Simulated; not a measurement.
# Si8Hf4, a composed functional: a self-consistent calculation at fixed positions

Program: an electronic-structure code (development build), plane waves with its own PAW datasets. The cell is strained, with displaced atoms. It was generated, and needn't be a real material.

## Input

Lengths are in Å, energies in eV and positions fractional. Keys for the starting density, mixing and convergence are left out.

```yaml
crystal:
  lattice:
    - [3.712089, -0.006054, 0.046861]
    - [1.821589, -7.584526, -3.72364]
    - [-0.09293, 0.072157, -7.638513]
  atoms:
    - { symbol: Si, position: [0.496552, 0.132739, 0.310864] }
    - { symbol: Si, position: [0.423581, 0.098057, 0.823549] }
    - { symbol: Si, position: [0.53667, 0.897982, 0.180569] }
    - { symbol: Si, position: [0.530677, 0.888281, 0.667692] }
    - { symbol: Hf, position: [0.104628, 0.805038, 0.465233] }
    - { symbol: Hf, position: [0.059503, 0.815452, 0.971957] }
    - { symbol: Hf, position: [0.989181, 0.220588, 0.01065] }
    - { symbol: Hf, position: [0.947866, 0.174762, 0.526153] }
    - { symbol: Si, position: [0.741683, 0.508915, 0.112667] }
    - { symbol: Si, position: [0.657497, 0.527457, 0.610561] }
    - { symbol: Si, position: [0.208034, 0.496927, 0.336045] }
    - { symbol: Si, position: [0.252081, 0.519515, 0.885909] }
kpoints:
  mp_grid: { grid: [5, 3, 3], shift: [0.5, 0.0, 0.5] }
magnetization:
  spin_polarized: false
scf:
  occupations: { method: fermi_dirac }
  lower_state_search: "off"
hamiltonian:
  pseudopotentials: { kind: paw }
  xc: { exchange: r2scan, correlation: pbesol }
basis:
  ecutwfc: 500
```

## Result

- Free energy: -68113.6077 eV per cell, -5676.1340 eV per atom (its zero depends on the PAW datasets)
- Energy extrapolated to zero smearing: -68113.5506 eV per cell
- Valence electrons: 136
- k-points at the start of the run: 23
- Spin: not polarised

Electrons near each atom are the smooth valence density's integral over a sphere (radii in Å: Si 1.40, Hf 1.40). The spheres may overlap, only waves up to 11 Å⁻¹ are summed, and the values aren't ionic charges.

| Atom | Electrons |
|---|---|
| Si 1 | 3.59 |
| Si 2 | 3.65 |
| Si 3 | 3.59 |
| Si 4 | 3.59 |
| Hf 5 | 24.05 |
| Hf 6 | 24.01 |
| Hf 7 | 23.99 |
| Hf 8 | 24.05 |
| Si 9 | 3.49 |
| Si 10 | 3.18 |
| Si 11 | 3.28 |
| Si 12 | 3.39 |

Long-wave Fourier components of the smooth valence density, as its integral over the cell times exp(-iG·r), in electrons:

| h k l | d, Å | Re | Im |
|---|---|---|---|
| 0 1 0 | 7.617 | 30.2 | 0.47 |
| 0 0 1 | 6.878 | 1.18 | 0.44 |
| 0 1 1 | 6.775 | -3.52 | -0.71 |
| 0 1 -1 | 4.265 | -6.47 | -4.34 |
| 0 2 1 | 4.192 | -1.65 | 11.2 |
| 0 1 2 | 3.818 | 3.69 | 0.47 |
| 0 2 0 | 3.808 | -50.7 | 2.80 |
| 1 1 0 | 3.608 | 43.2 | -8.17 |
| 1 0 0 | 3.603 | 64.0 | -11.8 |
| 0 0 2 | 3.439 | 67.6 | 5.54 |
| 0 2 2 | 3.388 | -64.6 | -2.30 |
| 1 0 -1 | 3.371 | 5.82 | -1.65 |
| 1 1 1 | 3.306 | -9.45 | -0.58 |
| 1 1 -1 | 3.095 | -12.3 | -2.99 |

This state isn't known to be the ground state.
